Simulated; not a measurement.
# Cl2B5PtPr4, PBE: a self-consistent calculation at fixed positions

Program: an electronic-structure code (development build), plane waves with its own PAW datasets. The cell is a crystal's, with a point defect. It was generated, and needn't be a real material.

## Input

Lengths are in Å, energies in eV and positions fractional. Keys for the starting density, mixing and convergence are left out.

```yaml
crystal:
  lattice:
    - [3.943498, -0.000389, -0.00134]
    - [-1.972086, 3.416198, 0.00092]
    - [-0.0053, 0.001142, 15.595965]
  atoms:
    - { symbol: Cl, position: [0.997326, 0.991933, 0.493797] }
    - { symbol: Cl, position: [0.008152, 0.014363, 0.998017] }
    - { symbol: B, position: [0.68736, 0.858556, 0.248833] }
    - { symbol: B, position: [0.824401, 0.686082, 0.744371] }
    - { symbol: B, position: [0.170865, 0.817509, 0.25376] }
    - { symbol: Pt, position: [0.333052, 0.17319, 0.75128] }
    - { symbol: B, position: [0.153686, 0.323418, 0.251812] }
    - { symbol: B, position: [0.834329, 0.174632, 0.752048] }
    - { symbol: Pr, position: [0.64813, 0.325408, 0.36152] }
    - { symbol: Pr, position: [0.351631, 0.708857, 0.870168] }
    - { symbol: Pr, position: [0.669921, 0.322287, 0.128323] }
    - { symbol: Pr, position: [0.338845, 0.673659, 0.630306] }
kpoints:
  mp_grid: { grid: [5, 5, 2], shift: [0.0, 0.0, 0.5] }
magnetization:
  spin_polarized: false
scf:
  occupations: { method: fermi_dirac }
  lower_state_search: "off"
hamiltonian:
  pseudopotentials: { kind: paw }
  xc: pbe
basis:
  ecutwfc: 420
```

## Result

- Free energy: -43203.5528 eV per cell, -3600.2961 eV per atom (its zero depends on the PAW datasets)
- Energy extrapolated to zero smearing: -43202.7547 eV per cell
- Valence electrons: 99
- k-points at the start of the run: 25
- Spin: not polarised

Electrons near each atom are the smooth valence density's integral over a sphere (radii in Å: Cl 1.28, B 1.15, Pt 1.40, Pr 1.40). The spheres may overlap, only waves up to 11 Å⁻¹ are summed, and the values aren't ionic charges.

| Atom | Electrons |
|---|---|
| Cl 1 | 6.25 |
| Cl 2 | 6.27 |
| B 3 | 2.88 |
| B 4 | 3.45 |
| B 5 | 2.86 |
| Pt 6 | 18.13 |
| B 7 | 2.89 |
| B 8 | 3.46 |
| Pr 9 | 10.61 |
| Pr 10 | 10.67 |
| Pr 11 | 10.52 |
| Pr 12 | 10.66 |

Long-wave Fourier components of the smooth valence density, as its integral over the cell times exp(-iG·r), in electrons:

| h k l | d, Å | Re | Im |
|---|---|---|---|
| 0 0 1 | 15.596 | 0.62 | 14.2 |
| 0 0 2 | 7.798 | -21.6 | 0.80 |
| 0 0 3 | 5.199 | 1.17 | -12.1 |
| 0 0 4 | 3.899 | 1.89 | -1.36 |
| 0 1 0 | 3.416 | 4.14 | -9.00 |
| 1 -1 0 | 3.416 | 1.09 | -8.87 |
| 1 0 0 | 3.415 | -9.82 | -8.76 |
| 1 -1 -1 | 3.337 | 3.42 | -5.30 |
| 0 1 1 | 3.337 | -4.83 | 4.75 |
| 0 1 -1 | 3.337 | 6.65 | -6.14 |
| 1 0 -1 | 3.336 | -22.2 | 6.11 |
| 1 -1 1 | 3.336 | -5.93 | 5.47 |
| 1 0 1 | 3.336 | 22.0 | -5.24 |
| 1 -1 -2 | 3.130 | 0.85 | 7.91 |

This state isn't known to be the ground state.
